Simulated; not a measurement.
# CuCrS2, HSE06: a self-consistent calculation at fixed positions

Program: an electronic-structure code (development build), plane waves with its own PAW datasets. The cell matches entry 9012112 of the Crystallography Open Database, at 1.009 times its volume per atom.

## Input

Lengths are in Å, energies in eV and positions fractional. Keys for the starting density, mixing and convergence are left out.

```yaml
crystal:
  lattice:
    - [1.74146277, 1.00543299, 6.22342269]
    - [-1.74146277, 1.00543299, 6.22342269]
    - [0.0, -2.01086597, 6.22342269]
  atoms:
    - { symbol: Cu, position: [0.1475, 0.1475, 0.1475], spin: 1.0 }
    - { symbol: Cr, position: [0.0, 0.0, 0.0], spin: -3.0 }
    - { symbol: S, position: [0.2661, 0.2661, 0.2661] }
    - { symbol: S, position: [0.7417, 0.7417, 0.7417] }
kpoints:
  mp_grid: { grid: [6, 6, 6], shift: [0, 0, 0] }
magnetization:
  spin_polarized: true
scf:
  occupations: { method: fermi_dirac, width: 0.0692 }
hamiltonian:
  pseudopotentials: { kind: paw }
  xc: hse06
basis:
  ecutwfc: 420
```

## Result

- Free energy: -11809.0745 eV per cell, -2952.2686 eV per atom (its zero depends on the PAW datasets)
- Energy extrapolated to zero smearing: -11809.0745 eV per cell
- Valence electrons: 45
- k-points at the start of the run: 32
- Spin: collinear
- Total spin moment of the cell: about -3.0 μB

Electrons near each atom are the smooth valence density's integral over a sphere (radii in Å: Cu 1.40, Cr 1.40, S 1.32). The spheres may overlap, only waves up to 11 Å⁻¹ are summed, and the values aren't ionic charges. The spin moments are the program's own, from other spheres that don't overlap.

| Atom | Electrons | Spin moment, μB |
|---|---|---|
| Cu 1 | 18.60 | 0.00 |
| Cr 2 | 13.39 | -2.81 |
| S 3 | 5.56 | 0.09 |
| S 4 | 5.57 | 0.04 |

Long-wave Fourier components of the smooth valence density, as its integral over the cell times exp(-iG·r), in electrons:

| h k l | d, Å | Re | Im |
|---|---|---|---|
| 1 1 1 | 6.223 | -1.82 | -6.39 |
| 2 2 2 | 3.112 | 15.7 | 10.6 |
| 0 0 1 | 2.978 | 17.6 | -11.6 |
| 0 1 0 | 2.978 | 17.6 | -11.6 |
| 1 0 0 | 2.978 | 17.6 | -11.6 |
| 1 0 1 | 2.870 | 0.23 | -13.5 |
| 0 1 1 | 2.870 | 0.23 | -13.5 |
| 1 1 0 | 2.870 | 0.23 | -13.5 |
| 1 1 2 | 2.533 | 0.38 | 6.86 |
| 2 1 1 | 2.533 | 0.38 | 6.86 |
| 1 2 1 | 2.533 | 0.38 | 6.86 |
| 1 2 2 | 2.346 | 5.57 | 12.9 |
| 2 1 2 | 2.346 | 5.57 | 12.9 |
| 2 2 1 | 2.346 | 5.57 | 12.9 |

This state isn't known to be the ground state. A hybrid can settle in a wrong state on a partly filled d or f shell, so these values are doubtful.
